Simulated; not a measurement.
# H2Sb2Ba, a composed functional: a self-consistent calculation at fixed positions

Program: an electronic-structure code (development build), plane waves with its own PAW datasets. The cell is a known structure type with other elements put in, then strained and with its atoms displaced. It was generated, and needn't be a real material.

## Input

Lengths are in Å, energies in eV and positions fractional. Keys for the starting density, mixing and convergence are left out.

```yaml
crystal:
  lattice:
    - [2.221199, 3.992236, -0.053678]
    - [-2.42572, 4.110317, -0.119079]
    - [0.111058, -0.169373, 7.978425]
  atoms:
    - { symbol: H, position: [0.380618, 0.287007, 0.627728] }
    - { symbol: H, position: [0.631356, 0.704596, 0.378793] }
    - { symbol: Sb, position: [0.356719, 0.320267, 0.283846] }
    - { symbol: Sb, position: [0.723608, 0.663775, 0.744816] }
    - { symbol: Ba, position: [0.973749, 0.960933, 0.009364] }
kpoints:
  mp_grid: { grid: [5, 5, 3], shift: [0.0, 0.5, 0.5] }
magnetization:
  spin_polarized: false
scf:
  occupations: { method: fermi_dirac }
  lower_state_search: "off"
hamiltonian:
  pseudopotentials: { kind: paw }
  xc: { exchange: r2scan, correlation: pbe }
basis:
  ecutwfc: 500
```

## Result

- Free energy: -18989.0155 eV per cell, -3797.8031 eV per atom (its zero depends on the PAW datasets)
- Energy extrapolated to zero smearing: -18988.9341 eV per cell
- Valence electrons: 42
- k-points at the start of the run: 38
- Spin: not polarised

Electrons near each atom are the smooth valence density's integral over a sphere (radii in Å: H 0.66, Sb 1.40, Ba 1.40). The spheres may overlap, only waves up to 11 Å⁻¹ are summed, and the values aren't ionic charges.

| Atom | Electrons |
|---|---|
| H 1 | 0.43 |
| H 2 | 0.43 |
| Sb 3 | 12.88 |
| Sb 4 | 12.93 |
| Ba 5 | 7.41 |

Long-wave Fourier components of the smooth valence density, as its integral over the cell times exp(-iG·r), in electrons:

| h k l | d, Å | Re | Im |
|---|---|---|---|
| 0 0 1 | 7.971 | 3.50 | -0.14 |
| 0 1 0 | 4.115 | -5.59 | 0.78 |
| 1 1 0 | 4.045 | -9.14 | 4.80 |
| 0 0 2 | 3.985 | -15.4 | 3.15 |
| 1 0 0 | 3.942 | -4.51 | 3.09 |
| 0 1 -1 | 3.725 | 22.8 | 4.07 |
| 1 1 -1 | 3.669 | -8.91 | 3.72 |
| 0 1 1 | 3.592 | -10.9 | 1.50 |
| 1 1 1 | 3.548 | 20.2 | -3.45 |
| 1 0 1 | 3.537 | -10.4 | 6.18 |
| 1 0 -1 | 3.530 | 23.1 | -2.11 |
| 0 1 -2 | 2.929 | 8.47 | 2.23 |
| 1 1 -2 | 2.900 | 15.1 | 1.25 |
| 1 0 2 | 2.806 | 11.4 | -4.13 |

This state isn't known to be the ground state.
